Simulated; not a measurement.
# Ag6In3Li3, r2SCAN: a self-consistent calculation at fixed positions

Program: an electronic-structure code (development build), plane waves with its own PAW datasets. The cell is a slab in vacuum. It was generated, and needn't be a real material.

## Input

Lengths are in Å, energies in eV and positions fractional. Keys for the starting density, mixing and convergence are left out.

```yaml
crystal:
  lattice:
    - [4.610049, 0.0, 0.0]
    - [-2.304611, 3.941147, 0.0]
    - [0.0, 0.0, 27.68022338]
  atoms:
    - { symbol: Ag, position: [0.445087, 0.569057, 0.41096522] }
    - { symbol: Ag, position: [0.073285, 0.877702, 0.55607862] }
    - { symbol: Ag, position: [0.75055, 0.221188, 0.69292155] }
    - { symbol: Ag, position: [0.117826, 0.870559, 0.34210045] }
    - { symbol: Ag, position: [0.754117, 0.205406, 0.48660565] }
    - { symbol: Ag, position: [0.413113, 0.562446, 0.62653469] }
    - { symbol: In, position: [0.774928, 0.208751, 0.37553036] }
    - { symbol: In, position: [0.424975, 0.530961, 0.5209807] }
    - { symbol: In, position: [0.065747, 0.88458, 0.65987918] }
    - { symbol: Li, position: [0.470793, 0.544226, 0.30707845] }
    - { symbol: Li, position: [0.119784, 0.888021, 0.44933432] }
    - { symbol: Li, position: [0.7433, 0.22996, 0.58938437] }
kpoints:
  mp_grid: { grid: [5, 5, 1], shift: [0.0, 0.5, 0.0] }
magnetization:
  spin_polarized: false
scf:
  occupations: { method: fermi_dirac }
  lower_state_search: "off"
hamiltonian:
  pseudopotentials: { kind: paw }
  xc: r2scan
efield:
  axis: 3
  dipole_correction: true
basis:
  ecutwfc: 500
```

## Result

- Free energy: -63074.9026 eV per cell, -5256.2419 eV per atom (its zero depends on the PAW datasets)
- Energy extrapolated to zero smearing: -63074.8472 eV per cell
- Valence electrons: 162
- k-points at the start of the run: 13
- Spin: not polarised

Electrons near each atom are the smooth valence density's integral over a sphere (radii in Å: Ag 1.40, In 1.40, Li 1.40). The spheres may overlap, only waves up to 11 Å⁻¹ are summed, and the values aren't ionic charges.

| Atom | Electrons |
|---|---|
| Ag 1 | 18.09 |
| Ag 2 | 18.12 |
| Ag 3 | 18.00 |
| Ag 4 | 18.10 |
| Ag 5 | 18.09 |
| Ag 6 | 18.10 |
| In 7 | 11.53 |
| In 8 | 11.55 |
| In 9 | 11.53 |
| Li 10 | 2.47 |
| Li 11 | 2.67 |
| Li 12 | 2.74 |

Long-wave Fourier components of the smooth valence density, as its integral over the cell times exp(-iG·r), in electrons:

| h k l | d, Å | Re | Im |
|---|---|---|---|
| 0 0 1 | 27.680 | -118 | 11.6 |
| 0 0 2 | 13.840 | 27.1 | -7.02 |
| 0 0 3 | 9.227 | 33.0 | -6.59 |
| 0 0 4 | 6.920 | -28.0 | 8.39 |
| 0 0 5 | 5.536 | -9.63 | 6.92 |
| 0 0 6 | 4.613 | 29.8 | -21.9 |
| 1 0 0 | 3.980 | -0.82 | 1.88 |
| 1 -1 0 | 3.979 | -1.56 | 0.80 |
| 0 0 7 | 3.954 | -19.0 | 19.9 |
| 0 1 0 | 3.941 | 0.61 | 2.96 |
| 1 0 1 | 3.939 | -3.87 | 0.81 |
| 1 0 -1 | 3.939 | 11.4 | 0.55 |
| 1 -1 1 | 3.939 | -6.77 | -6.60 |
| 1 -1 -1 | 3.939 | 0.73 | -0.75 |

This state isn't known to be the ground state.
